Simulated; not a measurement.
# Pr3Cu3, PBE: a self-consistent calculation at fixed positions

Program: an electronic-structure code (development build), plane waves with its own PAW datasets. The cell is a slab in vacuum. It was generated, and needn't be a real material.

## Input

Lengths are in Å, energies in eV and positions fractional. Keys for the starting density, mixing and convergence are left out.

```yaml
crystal:
  lattice:
    - [5.06558, 0.0, 0.0]
    - [-0.027509, 3.641769, 0.0]
    - [0.0, 0.0, 18.053404]
  atoms:
    - { symbol: Pr, position: [0.261621, 0.480198, 0.064379], spin: 2.0 }
    - { symbol: Pr, position: [0.734962, 0.538963, 0.210263], spin: -2.0 }
    - { symbol: Pr, position: [0.241649, 0.518301, 0.341386], spin: 2.0 }
    - { symbol: Cu, position: [0.719914, 0.996155, 0.073059], spin: -1.0 }
    - { symbol: Cu, position: [0.244945, 0.998704, 0.210673], spin: 1.0 }
    - { symbol: Cu, position: [0.748618, 0.975, 0.339672], spin: -1.0 }
kpoints:
  mp_grid: { grid: [4, 5, 1], shift: [0.0, 0.5, 0.0] }
magnetization:
  spin_polarized: true
scf:
  occupations: { method: methfessel_paxton, width: 0.1023 }
hamiltonian:
  pseudopotentials: { kind: paw }
  xc: pbe
basis:
  ecutwfc: 420
```

## Result

- Free energy: -40677.5981 eV per cell, -6779.5997 eV per atom (its zero depends on the PAW datasets)
- Energy extrapolated to zero smearing: -40677.5971 eV per cell
- Valence electrons: 96
- k-points at the start of the run: 11
- Spin: collinear
- Total spin moment of the cell: about 2.8 μB

Electrons near each atom are the smooth valence density's integral over a sphere (radii in Å: Pr 1.40, Cu 1.40). The spheres may overlap, only waves up to 11 Å⁻¹ are summed, and the values aren't ionic charges. The spin moments are the program's own, from other spheres that don't overlap.

| Atom | Electrons | Spin moment, μB |
|---|---|---|
| Pr 1 | 10.46 | 2.33 |
| Pr 2 | 10.51 | -2.13 |
| Pr 3 | 10.49 | 2.29 |
| Cu 4 | 18.33 | 0.01 |
| Cu 5 | 18.41 | -0.01 |
| Cu 6 | 18.36 | 0.00 |

Long-wave Fourier components of the smooth valence density, as its integral over the cell times exp(-iG·r), in electrons:

| h k l | d, Å | Re | Im |
|---|---|---|---|
| 0 0 1 | 18.053 | 19.3 | -70.4 |
| 0 0 2 | 9.027 | -20.0 | -10.2 |
| 0 0 3 | 6.018 | 15.7 | -10.0 |
| 1 0 0 | 5.065 | -3.93 | 7.82 |
| 1 0 1 | 4.877 | -0.89 | 2.30 |
| 1 0 -1 | 4.877 | -6.62 | -1.16 |
| 0 0 4 | 4.513 | -7.27 | -23.2 |
| 1 0 2 | 4.417 | -6.71 | 11.3 |
| 1 0 -2 | 4.417 | 2.26 | 4.58 |
| 1 0 3 | 3.875 | 15.2 | 18.0 |
| 1 0 -3 | 3.875 | -15.9 | 11.3 |
| 0 1 0 | 3.642 | 26.2 | 4.68 |
| 0 0 5 | 3.611 | 0.91 | -3.83 |
| 0 1 1 | 3.570 | 9.72 | -21.8 |

This state isn't known to be the ground state. An open f shell has many self-consistent states, and a run often ends in a higher one.
